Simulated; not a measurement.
# Y4Si2, r2SCAN: a self-consistent calculation at fixed positions

Program: an electronic-structure code (development build), plane waves with its own PAW datasets. The cell is a known structure type with other elements put in, then strained and with its atoms displaced. It was generated, and needn't be a real material.

## Input

Lengths are in Å, energies in eV and positions fractional. Keys for the starting density, mixing and convergence are left out.

```yaml
crystal:
  lattice:
    - [-3.50163, 3.405217, 2.736989]
    - [3.53444, -3.510037, 2.902331]
    - [3.290751, 3.299158, -2.862915]
  atoms:
    - { symbol: "Y", position: [0.743637, 0.210198, 0.859285] }
    - { symbol: "Y", position: [0.175431, 0.379864, 0.551264] }
    - { symbol: "Y", position: [0.403845, 0.924496, 0.187082] }
    - { symbol: "Y", position: [0.903688, 0.748452, 0.557365] }
    - { symbol: Si, position: [0.239472, 0.295102, 0.034005] }
    - { symbol: Si, position: [0.708653, 0.69926, 0.930703] }
kpoints:
  mp_grid: { grid: [4, 4, 4], shift: [0.5, 0.5, 0.0] }
magnetization:
  spin_polarized: false
scf:
  occupations: { method: fermi_dirac }
  lower_state_search: "off"
hamiltonian:
  pseudopotentials: { kind: paw }
  xc: r2scan
basis:
  ecutwfc: 500
```

## Result

- Free energy: -16716.7487 eV per cell, -2786.1248 eV per atom (its zero depends on the PAW datasets)
- Energy extrapolated to zero smearing: -16716.6473 eV per cell
- Valence electrons: 52
- k-points at the start of the run: 32
- Spin: not polarised

Electrons near each atom are the smooth valence density's integral over a sphere (radii in Å: Y 1.40, Si 1.40). The spheres may overlap, only waves up to 11 Å⁻¹ are summed, and the values aren't ionic charges.

| Atom | Electrons |
|---|---|
| Y 1 | 9.22 |
| Y 2 | 9.24 |
| Y 3 | 9.02 |
| Y 4 | 9.11 |
| Si 5 | 3.66 |
| Si 6 | 3.64 |

Long-wave Fourier components of the smooth valence density, as its integral over the cell times exp(-iG·r), in electrons:

| h k l | d, Å | Re | Im |
|---|---|---|---|
| 1 -1 0 | 4.930 | -4.03 | 2.52 |
| 0 0 1 | 4.633 | -2.06 | 4.71 |
| 0 1 -1 | 4.391 | 1.38 | 1.00 |
| 0 1 0 | 4.364 | 1.51 | -1.52 |
| 1 0 -1 | 4.322 | -1.33 | -3.17 |
| 1 0 0 | 4.234 | 2.62 | 0.72 |
| 1 -1 -1 | 3.408 | -6.40 | -2.99 |
| 1 -1 1 | 3.346 | -9.63 | 3.13 |
| 1 1 -1 | 2.818 | 14.0 | -9.56 |
| 1 -2 0 | 2.757 | -15.5 | -7.74 |
| 1 -2 1 | 2.747 | 10.7 | 2.32 |
| 2 -1 -1 | 2.697 | -13.5 | -0.02 |
| 2 -1 0 | 2.660 | 11.4 | -2.14 |
| 0 1 -2 | 2.632 | -11.9 | -0.04 |

This state isn't known to be the ground state.
